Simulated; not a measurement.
# Au8Ge8Sr4, a composed functional: a self-consistent calculation at fixed positions

Program: an electronic-structure code (development build), plane waves with its own PAW datasets. The cell is a crystal's, with a point defect. It was generated, and needn't be a real material.

## Input

Lengths are in Å, energies in eV and positions fractional. Keys for the starting density, mixing and convergence are left out.

```yaml
crystal:
  lattice:
    - [-2.256766, 2.223463, 5.243213]
    - [6.744376, 2.204073, 5.240399]
    - [2.237375, 6.728004, -5.276399]
  atoms:
    - { symbol: Au, position: [0.987758, 0.152694, 0.614991] }
    - { symbol: Ge, position: [0.520014, 0.615221, 0.617817] }
    - { symbol: Au, position: [0.434055, 0.152065, 0.093034] }
    - { symbol: Au, position: [0.001517, 0.640943, 0.104229] }
    - { symbol: Au, position: [0.977628, 0.375113, 0.862435] }
    - { symbol: Au, position: [0.494592, 0.870665, 0.860059] }
    - { symbol: Au, position: [0.467168, 0.355625, 0.347629] }
    - { symbol: Au, position: [0.984851, 0.884285, 0.403401] }
    - { symbol: Sr, position: [0.039186, 0.999697, 0.023535] }
    - { symbol: Sr, position: [0.476956, 0.496646, 0.983994] }
    - { symbol: Sr, position: [0.529313, 0.028274, 0.473663] }
    - { symbol: Sr, position: [0.979451, 0.518533, 0.476966] }
    - { symbol: Ge, position: [0.889867, 0.183478, 0.337383] }
    - { symbol: Ge, position: [0.331476, 0.689718, 0.275938] }
    - { symbol: Ge, position: [0.348268, 0.134238, 0.808874] }
    - { symbol: Ge, position: [0.825769, 0.707935, 0.790482] }
    - { symbol: Ge, position: [0.153939, 0.349716, 0.189735] }
    - { symbol: Ge, position: [0.635574, 0.828012, 0.190109] }
    - { symbol: Ge, position: [0.667085, 0.327611, 0.696377] }
    - { symbol: Au, position: [0.129772, 0.817023, 0.680624] }
kpoints:
  mp_grid: { grid: [4, 2, 2], shift: [0.0, 0.5, 0.5] }
magnetization:
  spin_polarized: false
scf:
  occupations: { method: fermi_dirac }
  lower_state_search: "off"
hamiltonian:
  pseudopotentials: { kind: paw }
  xc: { exchange: r2scan, correlation: pbesol }
basis:
  ecutwfc: 500
```

## Result

- Free energy: -154133.0197 eV per cell, -7706.6510 eV per atom (its zero depends on the PAW datasets)
- Energy extrapolated to zero smearing: -154132.8927 eV per cell
- Valence electrons: 304
- k-points at the start of the run: 8
- Spin: not polarised

Electrons near each atom are the smooth valence density's integral over a sphere (radii in Å: Au 1.40, Ge 1.40, Sr 1.40). The spheres may overlap, only waves up to 11 Å⁻¹ are summed, and the values aren't ionic charges.

| Atom | Electrons |
|---|---|
| Au 1 | 18.29 |
| Ge 2 | 13.05 |
| Au 3 | 18.10 |
| Au 4 | 18.18 |
| Au 5 | 18.20 |
| Au 6 | 18.34 |
| Au 7 | 18.45 |
| Au 8 | 18.26 |
| Sr 9 | 8.05 |
| Sr 10 | 8.03 |
| Sr 11 | 8.08 |
| Sr 12 | 8.02 |
| Ge 13 | 13.20 |
| Ge 14 | 13.14 |
| Ge 15 | 13.68 |
| Ge 16 | 13.24 |
| Ge 17 | 14.15 |
| Ge 18 | 13.01 |
| Ge 19 | 13.57 |
| Au 20 | 18.26 |

Long-wave Fourier components of the smooth valence density, as its integral over the cell times exp(-iG·r), in electrons:

| h k l | d, Å | Re | Im |
|---|---|---|---|
| 0 1 0 | 8.271 | 6.61 | -0.47 |
| 0 0 1 | 8.257 | 0.84 | 4.22 |
| 0 1 1 | 6.333 | -11.5 | 10.2 |
| 1 0 -1 | 5.528 | -1.51 | -18.0 |
| 1 1 0 | 5.495 | -5.46 | 0.06 |
| 0 1 -1 | 5.452 | -1.55 | -3.74 |
| 1 0 0 | 5.429 | 11.3 | -8.54 |
| 1 1 -1 | 5.251 | -114 | -7.99 |
| 1 -1 -1 | 4.138 | -37.0 | 4.71 |
| 0 2 0 | 4.136 | -42.3 | 8.82 |
| 0 0 2 | 4.128 | -37.2 | -0.75 |
| 1 1 1 | 4.106 | -16.8 | -0.29 |
| 1 0 -2 | 4.053 | 18.2 | 9.87 |
| 1 2 0 | 4.031 | -12.0 | -2.59 |

This state isn't known to be the ground state.
